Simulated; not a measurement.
# TeZn2Br6, r2SCAN: a self-consistent calculation at fixed positions

Program: an electronic-structure code (development build), plane waves with its own PAW datasets. The cell is a known structure type with other elements put in, at an estimated volume. It was generated, and needn't be a real material.

## Input

Lengths are in Å, energies in eV and positions fractional. Keys for the starting density, mixing and convergence are left out.

```yaml
crystal:
  lattice:
    - [0.0, 5.109114, 5.109114]
    - [5.109114, 0.0, 5.109114]
    - [5.109114, 5.109114, 0.0]
  atoms:
    - { symbol: Te, position: [0.0, 0.0, 0.0] }
    - { symbol: Zn, position: [0.25, 0.25, 0.25] }
    - { symbol: Zn, position: [0.75, 0.75, 0.75] }
    - { symbol: Br, position: [0.755, 0.245, 0.245] }
    - { symbol: Br, position: [0.245, 0.755, 0.245] }
    - { symbol: Br, position: [0.245, 0.755, 0.755] }
    - { symbol: Br, position: [0.755, 0.245, 0.755] }
    - { symbol: Br, position: [0.245, 0.245, 0.755] }
    - { symbol: Br, position: [0.755, 0.755, 0.245] }
kpoints:
  mp_grid: { grid: [3, 3, 3], shift: [0.0, 0.0, 0.0] }
magnetization:
  spin_polarized: false
scf:
  occupations: { method: fermi_dirac, width: 0.1263 }
  lower_state_search: "off"
hamiltonian:
  pseudopotentials: { kind: paw }
  xc: r2scan
basis:
  ecutwfc: 500
```

## Result

- Free energy: -30402.8065 eV per cell, -3378.0896 eV per atom (its zero depends on the PAW datasets)
- Energy extrapolated to zero smearing: -30402.6644 eV per cell
- Valence electrons: 82
- k-points at the start of the run: 4
- Spin: not polarised

Electrons near each atom are the smooth valence density's integral over a sphere (radii in Å: Te 1.40, Zn 1.40, Br 1.40). The spheres may overlap, only waves up to 11 Å⁻¹ are summed, and the values aren't ionic charges.

| Atom | Electrons |
|---|---|
| Te 1 | 14.24 |
| Zn 2 | 10.64 |
| Zn 3 | 10.64 |
| Br 4 | 6.12 |
| Br 5 | 6.12 |
| Br 6 | 6.12 |
| Br 7 | 6.12 |
| Br 8 | 6.12 |
| Br 9 | 6.12 |

Long-wave Fourier components of the smooth valence density, as its integral over the cell times exp(-iG·r), in electrons:

| h k l | d, Å | Re | Im |
|---|---|---|---|
| 0 0 1 | 5.899 | 14.4 | 0.00 |
| 0 1 0 | 5.899 | 14.4 | 0.00 |
| 1 0 0 | 5.899 | 14.4 | 0.00 |
| 1 1 1 | 5.899 | 14.4 | 0.00 |
| 0 1 1 | 5.109 | 2.35 | 0.00 |
| 1 0 1 | 5.109 | 2.35 | 0.00 |
| 1 1 0 | 5.109 | 2.35 | 0.00 |
| 0 1 -1 | 3.613 | 21.2 | 0.00 |
| 1 0 -1 | 3.613 | 21.2 | 0.00 |
| 1 1 2 | 3.613 | 21.2 | 0.00 |
| 1 2 1 | 3.613 | 21.2 | 0.00 |
| 1 -1 0 | 3.613 | 21.2 | 0.00 |
| 2 1 1 | 3.613 | 21.2 | 0.00 |
| 0 1 2 | 3.081 | 9.23 | 0.00 |

This state isn't known to be the ground state.
